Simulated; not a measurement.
# Pb2Pd3Gd4, PBE: a self-consistent calculation at fixed positions

Program: an electronic-structure code (development build), plane waves with its own PAW datasets. The cell is a crystal's, with a point defect. It was generated, and needn't be a real material.

## Input

Lengths are in Å, energies in eV and positions fractional. Keys for the starting density, mixing and convergence are left out.

```yaml
crystal:
  lattice:
    - [7.820406, -0.004925, -0.003124]
    - [-0.004925, 7.82123, -0.001601]
    - [-0.001493, -0.000765, 3.738343]
  atoms:
    - { symbol: Pb, position: [0.000474, 0.006437, 0.984218] }
    - { symbol: Pb, position: [0.511908, 0.499239, 0.998033] }
    - { symbol: Pd, position: [0.371193, 0.882984, 0.97078] }
    - { symbol: Pd, position: [0.12964, 0.387652, 0.981246] }
    - { symbol: Pd, position: [0.621257, 0.117572, 0.015931] }
    - { symbol: Gd, position: [0.181049, 0.682586, 0.500183] }
    - { symbol: Gd, position: [0.331469, 0.168761, 0.491214] }
    - { symbol: Gd, position: [0.840159, 0.327021, 0.511428] }
    - { symbol: Gd, position: [0.693864, 0.832401, 0.502716] }
kpoints:
  mp_grid: { grid: [3, 3, 5], shift: [0.5, 0.5, 0.0] }
magnetization:
  spin_polarized: false
scf:
  occupations: { method: fermi_dirac }
  lower_state_search: "off"
hamiltonian:
  pseudopotentials: { kind: paw }
  xc: pbe
basis:
  ecutwfc: 420
```

## Result

- Free energy: -82038.5947 eV per cell, -9115.3994 eV per atom (its zero depends on the PAW datasets)
- Energy extrapolated to zero smearing: -82036.8708 eV per cell
- Valence electrons: 154
- k-points at the start of the run: 23
- Spin: not polarised

Electrons near each atom are the smooth valence density's integral over a sphere (radii in Å: Pb 1.40, Pd 1.40, Gd 1.40). The spheres may overlap, only waves up to 11 Å⁻¹ are summed, and the values aren't ionic charges.

| Atom | Electrons |
|---|---|
| Pb 1 | 12.12 |
| Pb 2 | 12.07 |
| Pd 3 | 17.38 |
| Pd 4 | 17.30 |
| Pd 5 | 17.36 |
| Gd 6 | 15.89 |
| Gd 7 | 15.90 |
| Gd 8 | 15.86 |
| Gd 9 | 15.84 |

Long-wave Fourier components of the smooth valence density, as its integral over the cell times exp(-iG·r), in electrons:

| h k l | d, Å | Re | Im |
|---|---|---|---|
| 0 1 0 | 7.821 | 13.9 | -11.2 |
| 1 0 0 | 7.820 | -10.2 | -11.9 |
| 1 -1 0 | 5.534 | -21.9 | 14.2 |
| 1 1 0 | 5.527 | -6.86 | 1.19 |
| 0 2 0 | 3.911 | -4.96 | 14.0 |
| 2 0 0 | 3.910 | -11.9 | -10.9 |
| 0 0 1 | 3.738 | 9.18 | 4.18 |
| 1 -2 0 | 3.499 | 4.89 | -11.2 |
| 2 -1 0 | 3.499 | -8.69 | 16.8 |
| 1 2 0 | 3.496 | -9.15 | 11.7 |
| 2 1 0 | 3.496 | 6.00 | 5.32 |
| 1 0 -1 | 3.374 | -12.6 | -10.6 |
| 0 1 -1 | 3.373 | 9.04 | -8.69 |
| 0 1 1 | 3.372 | 6.20 | -9.15 |

This state isn't known to be the ground state.
